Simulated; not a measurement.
# Cd2Cr4O8, PBE: a self-consistent calculation at fixed positions

Program: an electronic-structure code (development build), plane waves with its own PAW datasets. The cell is strained, with displaced atoms. It was generated, and needn't be a real material.

## Input

Lengths are in Å, energies in eV and positions fractional. Keys for the starting density, mixing and convergence are left out.

```yaml
crystal:
  lattice:
    - [-0.016695, 4.335283, 4.283728]
    - [4.193425, 0.020681, 4.246352]
    - [4.147089, 4.251571, 0.067017]
  atoms:
    - { symbol: Cd, position: [0.93797, 0.038005, 0.01294], spin: 0.0 }
    - { symbol: Cd, position: [0.208467, 0.288424, 0.253389], spin: 0.0 }
    - { symbol: Cr, position: [0.622012, 0.638569, 0.625697], spin: 3.0 }
    - { symbol: Cr, position: [0.151887, 0.589883, 0.628934], spin: 3.0 }
    - { symbol: Cr, position: [0.615502, 0.649674, 0.149898], spin: -3.0 }
    - { symbol: Cr, position: [0.588512, 0.117845, 0.657205], spin: -3.0 }
    - { symbol: O, position: [0.395704, 0.36832, 0.367958], spin: 0.0 }
    - { symbol: O, position: [0.374793, 0.894747, 0.824807], spin: 0.0 }
    - { symbol: O, position: [0.43061, 0.361313, 0.846246], spin: 0.0 }
    - { symbol: O, position: [0.870047, 0.439941, 0.837833], spin: 0.0 }
    - { symbol: O, position: [0.831003, 0.401826, 0.38075], spin: 0.0 }
    - { symbol: O, position: [0.834384, 0.864572, 0.908411], spin: 0.0 }
    - { symbol: O, position: [0.381406, 0.862443, 0.377642], spin: 0.0 }
    - { symbol: O, position: [0.892166, 0.813611, 0.418249], spin: 0.0 }
kpoints:
  mp_grid: { grid: [4, 4, 4], shift: [0.5, 0.5, 0.5] }
magnetization:
  spin_polarized: true
scf:
  occupations: { method: fermi_dirac }
hamiltonian:
  pseudopotentials: { kind: paw }
  xc: pbe
basis:
  ecutwfc: 420
```

## Result

- Free energy: -34559.0674 eV per cell, -2468.5048 eV per atom (its zero depends on the PAW datasets)
- Energy extrapolated to zero smearing: -34559.0647 eV per cell
- Valence electrons: 144
- k-points at the start of the run: 32
- Spin: collinear
- Total spin moment of the cell: about 0.1 μB

Electrons near each atom are the smooth valence density's integral over a sphere (radii in Å: Cd 1.40, Cr 1.40, O 0.95). The spheres may overlap, only waves up to 11 Å⁻¹ are summed, and the values aren't ionic charges. The spin moments are the program's own, from other spheres that don't overlap.

| Atom | Electrons | Spin moment, μB |
|---|---|---|
| Cd 1 | 19.42 | 0.00 |
| Cd 2 | 19.62 | 0.00 |
| Cr 3 | 14.23 | 2.20 |
| Cr 4 | 13.80 | 2.18 |
| Cr 5 | 14.27 | -2.12 |
| Cr 6 | 13.99 | -2.12 |
| O 7 | 5.75 | 0.01 |
| O 8 | 5.73 | -0.02 |
| O 9 | 5.80 | -0.02 |
| O 10 | 5.79 | 0.01 |
| O 11 | 5.82 | 0.00 |
| O 12 | 5.81 | -0.02 |
| O 13 | 5.76 | -0.03 |
| O 14 | 5.74 | 0.01 |

Long-wave Fourier components of the smooth valence density, as the integral over the cell of the density times exp(-iG·r), in electrons:

| h k l | d, Å | Re | Im |
|---|---|---|---|
| 1 0 0 | 4.937 | -4.09 | 6.27 |
| 1 1 1 | 4.911 | -0.50 | 2.08 |
| 0 1 0 | 4.881 | -6.41 | -0.35 |
| 0 0 1 | 4.809 | -2.72 | 1.52 |
| 1 0 1 | 4.282 | 2.60 | 1.46 |
| 1 1 0 | 4.231 | -8.61 | 1.48 |
| 0 1 1 | 4.178 | 7.80 | -1.24 |
| 2 1 1 | 3.047 | 25.1 | 6.08 |
| 1 -1 0 | 3.013 | 23.2 | 11.4 |
| 1 2 1 | 2.984 | 25.7 | -3.80 |
| 0 1 -1 | 2.973 | 27.4 | -7.19 |
| 1 1 2 | 2.968 | 27.1 | 6.71 |
| 1 0 -1 | 2.962 | 24.6 | 15.0 |
| 2 0 1 | 2.600 | 13.0 | 27.6 |

This state isn't known to be the ground state.
